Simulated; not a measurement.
# Ti2Sb2, r2SCAN: a self-consistent calculation at fixed positions

Program: an electronic-structure code (development build), plane waves with its own PAW datasets. The cell is strained, with displaced atoms. It was generated, and needn't be a real material.

## Input

Lengths are in Å, energies in eV and positions fractional. Keys for the starting density, mixing and convergence are left out.

```yaml
crystal:
  lattice:
    - [2.079019, 3.586492, 0.017173]
    - [-2.090036, 3.592853, 0.016009]
    - [0.001782, 0.029337, 6.17918]
  atoms:
    - { symbol: Ti, position: [0.981364, 0.98596, 0.024932] }
    - { symbol: Ti, position: [0.948864, 0.011166, 0.439147] }
    - { symbol: Sb, position: [0.346674, 0.324573, 0.285783] }
    - { symbol: Sb, position: [0.725387, 0.617262, 0.748355] }
kpoints:
  mp_grid: { grid: [5, 5, 3], shift: [0.0, 0.0, 0.5] }
magnetization:
  spin_polarized: false
scf:
  occupations: { method: fermi_dirac }
  lower_state_search: "off"
hamiltonian:
  pseudopotentials: { kind: paw }
  xc: r2scan
basis:
  ecutwfc: 500
```

## Result

- Free energy: -18007.6618 eV per cell, -4501.9155 eV per atom (its zero depends on the PAW datasets)
- Energy extrapolated to zero smearing: -18007.6162 eV per cell
- Valence electrons: 54
- k-points at the start of the run: 38
- Spin: not polarised

Electrons near each atom are the smooth valence density's integral over a sphere (radii in Å: Ti 1.40, Sb 1.40). The spheres may overlap, only waves up to 11 Å⁻¹ are summed, and the values aren't ionic charges.

| Atom | Electrons |
|---|---|
| Ti 1 | 10.76 |
| Ti 2 | 11.11 |
| Sb 3 | 13.51 |
| Sb 4 | 13.19 |

Long-wave Fourier components of the smooth valence density, as its integral over the cell times exp(-iG·r), in electrons:

| h k l | d, Å | Re | Im |
|---|---|---|---|
| 0 0 1 | 6.179 | -2.41 | -5.19 |
| 0 1 0 | 3.610 | 4.37 | -2.16 |
| 1 0 0 | 3.600 | 8.68 | 5.34 |
| 1 1 0 | 3.590 | 5.69 | 4.27 |
| 0 1 1 | 3.123 | -12.9 | -3.88 |
| 1 0 1 | 3.118 | -13.4 | 0.06 |
| 1 1 1 | 3.116 | 18.0 | -6.70 |
| 0 1 -1 | 3.111 | 15.6 | 9.70 |
| 1 0 -1 | 3.104 | 17.2 | 0.42 |
| 1 1 -1 | 3.091 | -14.9 | 2.76 |
| 0 0 2 | 3.090 | -5.24 | 6.68 |
| 1 1 2 | 2.353 | 12.7 | 3.18 |
| 0 1 2 | 2.352 | 20.8 | 2.09 |
| 1 0 2 | 2.351 | 15.6 | 0.52 |

This state isn't known to be the ground state.
